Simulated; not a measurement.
# TbBi, PBE: a self-consistent calculation at fixed positions

Program: an electronic-structure code (development build), plane waves with its own PAW datasets. The cell is a known structure type with other elements put in, at an estimated volume. It was generated, and needn't be a real material.

## Input

Lengths are in Å, energies in eV and positions fractional. Keys for the starting density, mixing and convergence are left out.

```yaml
crystal:
  lattice:
    - [3.922013, 0.0, 0.0]
    - [0.0, 3.922013, 0.0]
    - [0.0, 0.0, 3.922013]
  atoms:
    - { symbol: Tb, position: [0.0, 0.0, 0.0] }
    - { symbol: Bi, position: [0.5, 0.5, 0.5] }
kpoints:
  mp_grid: { grid: [5, 5, 5], shift: [0.5, 0.5, 0.5] }
magnetization:
  spin_polarized: false
scf:
  occupations: { method: fermi_dirac }
  lower_state_search: "off"
hamiltonian:
  pseudopotentials: { kind: paw }
  xc: pbe
basis:
  ecutwfc: 420
```

## Result

- Free energy: -22336.7937 eV per cell, -11168.3969 eV per atom (its zero depends on the PAW datasets)
- Energy extrapolated to zero smearing: -22336.3716 eV per cell
- Valence electrons: 34
- k-points at the start of the run: 10
- Spin: not polarised

Electrons near each atom are the smooth valence density's integral over a sphere (radii in Å: Tb 1.40, Bi 1.40). The spheres may overlap, only waves up to 11 Å⁻¹ are summed, and the values aren't ionic charges.

| Atom | Electrons |
|---|---|
| Tb 1 | 16.83 |
| Bi 2 | 12.95 |

Long-wave Fourier components of the smooth valence density, as its integral over the cell times exp(-iG·r), in electrons:

| h k l | d, Å | Re | Im |
|---|---|---|---|
| 0 0 1 | 3.922 | 3.69 | 0.00 |
| 0 1 0 | 3.922 | 3.69 | 0.00 |
| 1 0 0 | 3.922 | 3.69 | 0.00 |
| 0 1 1 | 2.773 | 18.2 | 0.00 |
| 0 1 -1 | 2.773 | 18.2 | 0.00 |
| 1 0 1 | 2.773 | 18.2 | 0.00 |
| 1 0 -1 | 2.773 | 18.2 | 0.00 |
| 1 1 0 | 2.773 | 18.2 | 0.00 |
| 1 -1 0 | 2.773 | 18.2 | 0.00 |
| 1 1 1 | 2.264 | 3.75 | 0.00 |
| 1 1 -1 | 2.264 | 3.75 | 0.00 |
| 1 -1 1 | 2.264 | 3.75 | 0.00 |
| 1 -1 -1 | 2.264 | 3.75 | 0.00 |
| 0 0 2 | 1.961 | 11.7 | 0.00 |

This state isn't known to be the ground state.
